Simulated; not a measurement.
# H2Y, a composed functional: a self-consistent calculation at fixed positions

Program: an electronic-structure code (development build), plane waves with its own PAW datasets. The cell is strained, with displaced atoms. It was generated, and needn't be a real material.

## Input

Lengths are in Å, energies in eV and positions fractional. Keys for the starting density, mixing and convergence are left out.

```yaml
crystal:
  lattice:
    - [-0.008445, 2.566885, 2.551209]
    - [2.773594, -0.111144, 2.653909]
    - [2.725387, 2.621378, -0.062938]
  atoms:
    - { symbol: H, position: [0.227946, 0.268814, 0.258003] }
    - { symbol: H, position: [0.760055, 0.741351, 0.731325] }
    - { symbol: "Y", position: [0.062886, 0.931424, 0.937199] }
kpoints:
  mp_grid: { grid: [6, 6, 6], shift: [0.0, 0.0, 0.5] }
magnetization:
  spin_polarized: false
scf:
  occupations: { method: methfessel_paxton, width: 0.025 }
  lower_state_search: "off"
hamiltonian:
  pseudopotentials: { kind: paw }
  xc: { exchange: pbe, correlation: lda }
basis:
  ecutwfc: 420
```

## Result

- Free energy: -3927.2480 eV per cell, -1309.0827 eV per atom (its zero depends on the PAW datasets)
- Energy extrapolated to zero smearing: -3927.2479 eV per cell
- Valence electrons: 13
- k-points at the start of the run: 108
- Spin: not polarised

Electrons near each atom are the smooth valence density's integral over a sphere (radii in Å: H 0.66, Y 1.40). The spheres may overlap, only waves up to 11 Å⁻¹ are summed, and the values aren't ionic charges.

| Atom | Electrons |
|---|---|
| H 1 | 0.71 |
| H 2 | 0.72 |
| Y 3 | 8.87 |

Long-wave Fourier components of the smooth valence density, as the integral over the cell of the density times exp(-iG·r), in electrons:

| h k l | d, Å | Re | Im |
|---|---|---|---|
| 0 1 0 | 3.194 | 4.95 | 2.34 |
| 0 0 1 | 3.120 | 4.90 | 2.10 |
| 1 0 0 | 3.030 | 5.03 | -2.02 |
| 1 1 1 | 3.018 | 4.88 | 2.19 |
| 0 1 1 | 2.753 | 1.77 | 3.56 |
| 1 0 1 | 2.645 | 3.10 | -0.11 |
| 1 1 0 | 2.630 | 3.07 | 0.16 |
| 1 -1 0 | 1.927 | 2.80 | -1.89 |
| 0 1 -1 | 1.926 | 3.66 | 0.03 |
| 1 2 1 | 1.915 | 2.69 | 1.99 |
| 1 0 -1 | 1.889 | 2.74 | -1.80 |
| 1 1 2 | 1.889 | 2.68 | 1.93 |
| 2 1 1 | 1.810 | 3.17 | 0.15 |
| 0 2 1 | 1.673 | 0.77 | 1.75 |

This state isn't known to be the ground state.
